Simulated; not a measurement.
# Eu4Si8, r2SCAN: a self-consistent calculation at fixed positions

Program: an electronic-structure code (development build), plane waves with its own PAW datasets. The cell is a slab in vacuum. It was generated, and needn't be a real material.

## Input

Lengths are in Å, energies in eV and positions fractional. Keys for the starting density, mixing and convergence are left out.

```yaml
crystal:
  lattice:
    - [4.200051, 0.0, 0.0]
    - [-2.089483, -3.661415, 0.0]
    - [0.0, 0.0, 31.85108283]
  atoms:
    - { symbol: Eu, position: [0.033188, 0.020144, 0.53447003] }
    - { symbol: Eu, position: [0.12139, 0.001679, 0.26686691] }
    - { symbol: Eu, position: [0.079847, 0.127933, 0.6661575] }
    - { symbol: Eu, position: [0.081202, 0.070087, 0.3901284] }
    - { symbol: Si, position: [0.504066, 0.85803, 0.61333509] }
    - { symbol: Si, position: [0.689008, 0.396323, 0.34058613] }
    - { symbol: Si, position: [0.521355, 0.840776, 0.72237786] }
    - { symbol: Si, position: [0.730563, 0.36707, 0.43545389] }
    - { symbol: Si, position: [0.701678, 0.364935, 0.59416243] }
    - { symbol: Si, position: [0.257112, 0.697432, 0.32195399] }
    - { symbol: Si, position: [0.731602, 0.393888, 0.73313309] }
    - { symbol: Si, position: [0.47904, 0.735038, 0.4722907] }
kpoints:
  mp_grid: { grid: [5, 5, 1], shift: [0.0, 0.5, 0.0] }
magnetization:
  spin_polarized: false
scf:
  occupations: { method: fermi_dirac }
hamiltonian:
  pseudopotentials: { kind: paw }
  xc: r2scan
efield:
  axis: 3
  dipole_correction: true
basis:
  ecutwfc: 500
```

## Result

- Free energy: -40202.3545 eV per cell, -3350.1962 eV per atom (its zero depends on the PAW datasets)
- Energy extrapolated to zero smearing: -40202.0900 eV per cell
- Valence electrons: 100
- k-points at the start of the run: 13
- Spin: not polarised

Electrons near each atom are the smooth valence density's integral over a sphere (radii in Å: Eu 1.40, Si 1.40). The spheres may overlap, only waves up to 11 Å⁻¹ are summed, and the values aren't ionic charges.

| Atom | Electrons |
|---|---|
| Eu 1 | 14.71 |
| Eu 2 | 14.86 |
| Eu 3 | 14.84 |
| Eu 4 | 14.93 |
| Si 5 | 3.69 |
| Si 6 | 3.56 |
| Si 7 | 3.49 |
| Si 8 | 3.26 |
| Si 9 | 3.63 |
| Si 10 | 3.71 |
| Si 11 | 3.39 |
| Si 12 | 3.14 |

Long-wave Fourier components of the smooth valence density, as its integral over the cell times exp(-iG·r), in electrons:

| h k l | d, Å | Re | Im |
|---|---|---|---|
| 0 0 1 | 31.851 | -58.5 | -5.83 |
| 0 0 2 | 15.925 | -9.27 | -0.41 |
| 0 0 3 | 10.617 | 24.4 | 6.10 |
| 0 0 4 | 7.963 | 1.09 | 0.59 |
| 0 0 5 | 6.370 | -9.36 | -4.21 |
| 0 0 6 | 5.309 | -3.67 | -12.1 |
| 0 0 7 | 4.550 | 3.93 | 32.4 |
| 0 0 8 | 3.981 | 8.33 | -28.5 |
| 0 1 0 | 3.661 | 36.7 | -13.1 |
| 1 0 0 | 3.648 | 31.9 | -15.9 |
| 1 -1 0 | 3.639 | 34.2 | -6.60 |
| 0 1 1 | 3.638 | -17.4 | 1.95 |
| 0 1 -1 | 3.638 | -25.6 | 14.9 |
| 1 0 1 | 3.624 | -28.3 | 1.17 |

This state isn't known to be the ground state.
